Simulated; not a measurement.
# GaCu5, BLYP with spin-orbit coupling: a self-consistent calculation at fixed positions

Program: an electronic-structure code (development build), plane waves with its own PAW datasets. The cell is a known structure type with other elements put in, then strained and with its atoms displaced. It was generated, and needn't be a real material.

## Input

Lengths are in Å, energies in eV and positions fractional. Keys for the starting density, mixing and convergence are left out.

```yaml
crystal:
  lattice:
    - [0.052054, 3.212401, 3.253369]
    - [3.379353, -0.01644, 3.321863]
    - [3.488663, 3.390205, -0.12575]
  atoms:
    - { symbol: Ga, position: [0.096912, 0.033004, 0.921763] }
    - { symbol: Cu, position: [0.58075, 0.646978, 0.672017] }
    - { symbol: Cu, position: [0.053247, 0.668046, 0.663416] }
    - { symbol: Cu, position: [0.505383, 0.558808, 0.175098] }
    - { symbol: Cu, position: [0.685721, 0.133824, 0.550743] }
    - { symbol: Cu, position: [0.239892, 0.221697, 0.243313] }
kpoints:
  mp_grid: { grid: [5, 5, 5], shift: [0.5, 0.5, 0.5] }
magnetization:
  noncollinear: true
  spin_orbit: true
scf:
  occupations: { method: fermi_dirac }
hamiltonian:
  pseudopotentials: { kind: paw_fr }
  xc: blyp
basis:
  ecutwfc: 420
```

## Result

- Free energy: -36962.2739 eV per cell, -6160.3790 eV per atom (its zero depends on the PAW datasets)
- Energy extrapolated to zero smearing: -36962.2431 eV per cell
- Valence electrons: 108
- k-points at the start of the run: 63
- Spin: spinor wavefunctions, with every site's spin moment under 0.01 μB

Electrons near each atom are the smooth valence density's integral over a sphere (radii in Å: Ga 1.40, Cu 1.40). The spheres may overlap, only waves up to 11 Å⁻¹ are summed, and the values aren't ionic charges.

| Atom | Electrons |
|---|---|
| Ga 1 | 12.24 |
| Cu 2 | 19.14 |
| Cu 3 | 19.35 |
| Cu 4 | 19.28 |
| Cu 5 | 19.49 |
| Cu 6 | 18.61 |

Long-wave Fourier components of the smooth valence density, as its integral over the cell times exp(-iG·r), in electrons:

| h k l | d, Å | Re | Im |
|---|---|---|---|
| 0 0 1 | 4.034 | -14.3 | 7.53 |
| 0 1 0 | 3.864 | -8.99 | 2.72 |
| 1 1 1 | 3.836 | -3.75 | -16.7 |
| 1 0 0 | 3.756 | -11.7 | -4.01 |
| 0 1 1 | 3.405 | -27.4 | 1.43 |
| 1 1 0 | 3.346 | 11.7 | -2.90 |
| 1 0 1 | 3.303 | -14.2 | -4.44 |
| 1 1 2 | 2.429 | 21.2 | 6.86 |
| 0 1 -1 | 2.421 | 23.9 | -3.89 |
| 1 0 -1 | 2.404 | 19.7 | -29.1 |
| 1 2 1 | 2.369 | 9.09 | 13.9 |
| 1 -1 0 | 2.316 | 21.7 | 0.53 |
| 2 1 1 | 2.285 | 3.64 | 0.01 |
| 0 1 2 | 2.092 | 36.6 | 12.1 |

This state isn't known to be the ground state.
